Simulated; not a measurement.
# S8AuP2, a composed functional: a self-consistent calculation at fixed positions

Program: an electronic-structure code (development build), plane waves with its own PAW datasets. The cell is a crystal's, with a point defect. It was generated, and needn't be a real material.

## Input

Lengths are in Å, energies in eV and positions fractional. Keys for the starting density, mixing and convergence are left out.

```yaml
crystal:
  lattice:
    - [6.032058, 0.120793, 0.011401]
    - [1.464842, 6.854796, 0.057506]
    - [0.395593, 1.684465, 7.869852]
  atoms:
    - { symbol: S, position: [0.38819, 0.2336, 0.392208] }
    - { symbol: S, position: [0.606717, 0.769642, 0.63087] }
    - { symbol: S, position: [0.976376, 0.074574, 0.689239] }
    - { symbol: S, position: [0.962355, 0.963305, 0.306598] }
    - { symbol: S, position: [0.189315, 0.509357, 0.650746] }
    - { symbol: S, position: [0.808262, 0.459028, 0.300185] }
    - { symbol: Au, position: [0.53043, 0.522429, 0.518974] }
    - { symbol: S, position: [0.676249, 0.296869, 0.002312] }
    - { symbol: S, position: [0.263699, 0.762278, 0.020005] }
    - { symbol: P, position: [0.749491, 0.245199, 0.239184] }
    - { symbol: P, position: [0.221875, 0.772556, 0.748644] }
kpoints:
  mp_grid: { grid: [3, 3, 3], shift: [0.0, 0.5, 0.5] }
magnetization:
  spin_polarized: false
scf:
  occupations: { method: fermi_dirac, width: 0.0168 }
  lower_state_search: "off"
hamiltonian:
  pseudopotentials: { kind: paw }
  xc: { exchange: r2scan, correlation: pbe }
total_charge: 1
basis:
  ecutwfc: 500
```

## Result

- Free energy: -21923.0991 eV per cell, -1993.0090 eV per atom (its zero depends on the PAW datasets)
- Energy extrapolated to zero smearing: -21923.0941 eV per cell
- Valence electrons: 76
- k-points at the start of the run: 14
- Spin: not polarised

Electrons near each atom are the smooth valence density's integral over a sphere (radii in Å: S 1.32, Au 1.40, P 1.39). The spheres may overlap, only waves up to 11 Å⁻¹ are summed, and the values aren't ionic charges.

| Atom | Electrons |
|---|---|
| S 1 | 4.91 |
| S 2 | 5.11 |
| S 3 | 4.95 |
| S 4 | 5.14 |
| S 5 | 5.28 |
| S 6 | 5.73 |
| Au 7 | 17.93 |
| S 8 | 5.35 |
| S 9 | 4.99 |
| P 10 | 5.87 |
| P 11 | 4.51 |

Long-wave Fourier components of the smooth valence density, as its integral over the cell times exp(-iG·r), in electrons:

| h k l | d, Å | Re | Im |
|---|---|---|---|
| 0 0 1 | 7.855 | -22.6 | 1.05 |
| 0 1 0 | 6.663 | -16.5 | 0.33 |
| 1 0 0 | 5.874 | -12.6 | 4.46 |
| 0 1 1 | 5.729 | 3.60 | -2.59 |
| 1 1 0 | 4.990 | 29.6 | -4.48 |
| 1 0 1 | 4.714 | 22.0 | -3.93 |
| 1 0 -1 | 4.694 | 3.98 | -0.42 |
| 0 1 -1 | 4.613 | 24.1 | -0.08 |
| 1 1 1 | 4.569 | -3.23 | 3.82 |
| 1 -1 0 | 3.988 | 9.72 | -1.31 |
| 1 1 -1 | 3.928 | -4.07 | 2.95 |
| 0 0 2 | 3.928 | 6.98 | -6.16 |
| 0 1 2 | 3.757 | -8.36 | 6.71 |
| 1 -1 -1 | 3.753 | -12.9 | -5.70 |

This state isn't known to be the ground state.
